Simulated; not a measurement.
# Fe2N2, PBE +U: a self-consistent calculation at fixed positions

Program: an electronic-structure code (development build), plane waves with its own PAW datasets. The cell is a known structure type with other elements put in, at an estimated volume. It was generated, and needn't be a real material.

## Input

Lengths are in Å, energies in eV and positions fractional. Keys for the starting density, mixing and convergence are left out.

```yaml
crystal:
  lattice:
    - [2.22386686, 2.22386686, 0.0]
    - [-2.22386686, 2.22386686, 0.0]
    - [0.0, 0.0, 4.44773372]
  atoms:
    - { symbol: Fe, position: [0.0, 0.0, 0.0], spin: 5.0 }
    - { symbol: Fe, position: [0.5, 0.5, 0.5], spin: 5.0 }
    - { symbol: "N", position: [0.5, 0.0, 0.25] }
    - { symbol: "N", position: [0.0, 0.5, 0.75] }
kpoints:
  mp_grid: { grid: [6, 6, 4], shift: [0.5, 0.5, 0.5] }
magnetization:
  spin_polarized: true
scf:
  occupations: { method: fermi_dirac }
hamiltonian:
  pseudopotentials: { kind: paw }
  xc: pbe
  hubbard:
    projectors: all-electron-ortho-atomic
    sites: [{ species: Fe, l: d, u_eff: 6.39 }]
basis:
  ecutwfc: 420
```

## Result

- Free energy: -9721.7552 eV per cell, -2430.4388 eV per atom (its zero depends on the PAW datasets)
- Energy extrapolated to zero smearing: -9721.7550 eV per cell
- Valence electrons: 42
- k-points at the start of the run: 72 (the crystal's symmetry wasn't imposed)
- Spin: collinear
- Total spin moment of the cell: about 0.0 μB

Electrons near each atom are the smooth valence density's integral over a sphere (radii in Å: Fe 1.40, N 1.02). The spheres may overlap, only waves up to 11 Å⁻¹ are summed, and the values aren't ionic charges. The spin moments are the program's own, from other spheres that don't overlap.

| Atom | Electrons | Spin moment, μB |
|---|---|---|
| Fe 1 | 16.19 | -3.56 |
| Fe 2 | 16.19 | 3.56 |
| N 3 | 5.09 | 0.00 |
| N 4 | 5.09 | 0.00 |

Long-wave Fourier components of the smooth valence density, as its integral over the cell times exp(-iG·r), in electrons:

| h k l | d, Å | Re | Im |
|---|---|---|---|
| 0 1 1 | 2.568 | 20.4 | -6.08 |
| 0 1 -1 | 2.568 | 20.4 | 6.08 |
| 1 0 1 | 2.568 | 20.4 | 6.08 |
| 1 0 -1 | 2.568 | 20.4 | -6.08 |
| 0 0 2 | 2.224 | 13.4 | 0.00 |
| 1 1 0 | 2.224 | 13.3 | 0.00 |
| 1 -1 0 | 2.224 | 13.3 | 0.00 |
| 0 2 0 | 1.573 | 15.1 | 0.00 |
| 1 1 2 | 1.573 | 15.1 | 0.00 |
| 1 1 -2 | 1.573 | 15.1 | 0.00 |
| 1 -1 2 | 1.573 | 15.1 | 0.00 |
| 1 -1 -2 | 1.573 | 15.1 | 0.00 |
| 2 0 0 | 1.573 | 15.1 | 0.00 |
| 0 1 3 | 1.341 | 9.91 | 1.38 |

This state isn't known to be the ground state.
